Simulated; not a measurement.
# LiCs2F6Ga, PBE: a self-consistent calculation at fixed positions

Program: an electronic-structure code (development build), plane waves with its own PAW datasets. The cell matches entry 1529579 of the Crystallography Open Database, at 0.994 times its volume per atom.

## Input

Lengths are in Å, energies in eV and positions fractional. Keys for the starting density, mixing and convergence are left out.

```yaml
crystal:
  lattice:
    - [3.117912, 5.400379, 0.0]
    - [-3.117912, 5.400379, 0.0]
    - [0.0, 0.0, 5.075276]
  atoms:
    - { symbol: Li, position: [0.0, 0.0, 0.5] }
    - { symbol: Cs, position: [0.3333, 0.3333, 0.2699] }
    - { symbol: Cs, position: [0.6666, 0.6667, 0.7301] }
    - { symbol: F, position: [0.1388, 0.1392, 0.7618] }
    - { symbol: F, position: [0.722, 0.1388, 0.7618] }
    - { symbol: F, position: [0.1392, 0.722, 0.7618] }
    - { symbol: F, position: [0.278, 0.8608, 0.2382] }
    - { symbol: F, position: [0.8608, 0.8612, 0.2382] }
    - { symbol: F, position: [0.8612, 0.278, 0.2382] }
    - { symbol: Ga, position: [0.0, 0.0, 0.0] }
kpoints:
  mp_grid: { grid: [4, 4, 4], shift: [0.0, 0.0, 0.0] }
magnetization:
  spin_polarized: false
scf:
  occupations: { method: fermi_dirac, width: 0.0206 }
  lower_state_search: "off"
hamiltonian:
  pseudopotentials: { kind: paw }
  xc: pbe
basis:
  ecutwfc: 420
```

## Result

- Free energy: -20190.9086 eV per cell, -2019.0909 eV per atom (its zero depends on the PAW datasets)
- Energy extrapolated to zero smearing: -20190.9086 eV per cell
- Valence electrons: 76
- k-points at the start of the run: 24
- Spin: not polarised

Electrons near each atom are the smooth valence density's integral over a sphere (radii in Å: Li 1.40, Cs 1.40, F 0.96, Ga 1.40). The spheres may overlap, only waves up to 11 Å⁻¹ are summed, and the values aren't ionic charges.

| Atom | Electrons |
|---|---|
| Li 1 | 3.74 |
| Cs 2 | 6.68 |
| Cs 3 | 6.68 |
| F 4 | 6.72 |
| F 5 | 6.72 |
| F 6 | 6.72 |
| F 7 | 6.72 |
| F 8 | 6.72 |
| F 9 | 6.72 |
| Ga 10 | 13.06 |

Long-wave Fourier components of the smooth valence density, as its integral over the cell times exp(-iG·r), in electrons:

| h k l | d, Å | Re | Im |
|---|---|---|---|
| 0 1 0 | 5.400 | 22.0 | 0.00 |
| 1 0 0 | 5.400 | 22.0 | 0.00 |
| 1 1 0 | 5.400 | 22.0 | 0.00 |
| 0 0 1 | 5.075 | 10.0 | 0.00 |
| 0 1 1 | 3.698 | 8.55 | 0.00 |
| 0 1 -1 | 3.698 | 9.93 | 0.00 |
| 1 0 1 | 3.698 | 8.55 | 0.00 |
| 1 0 -1 | 3.698 | 9.93 | 0.00 |
| 1 1 1 | 3.698 | 9.93 | 0.00 |
| 1 1 -1 | 3.698 | 8.55 | 0.00 |
| 1 2 0 | 3.118 | 9.19 | 0.06 |
| 1 -1 0 | 3.118 | 9.19 | 0.06 |
| 2 1 0 | 3.118 | 9.19 | -0.05 |
| 0 2 0 | 2.700 | -5.48 | 0.00 |

This state isn't known to be the ground state.
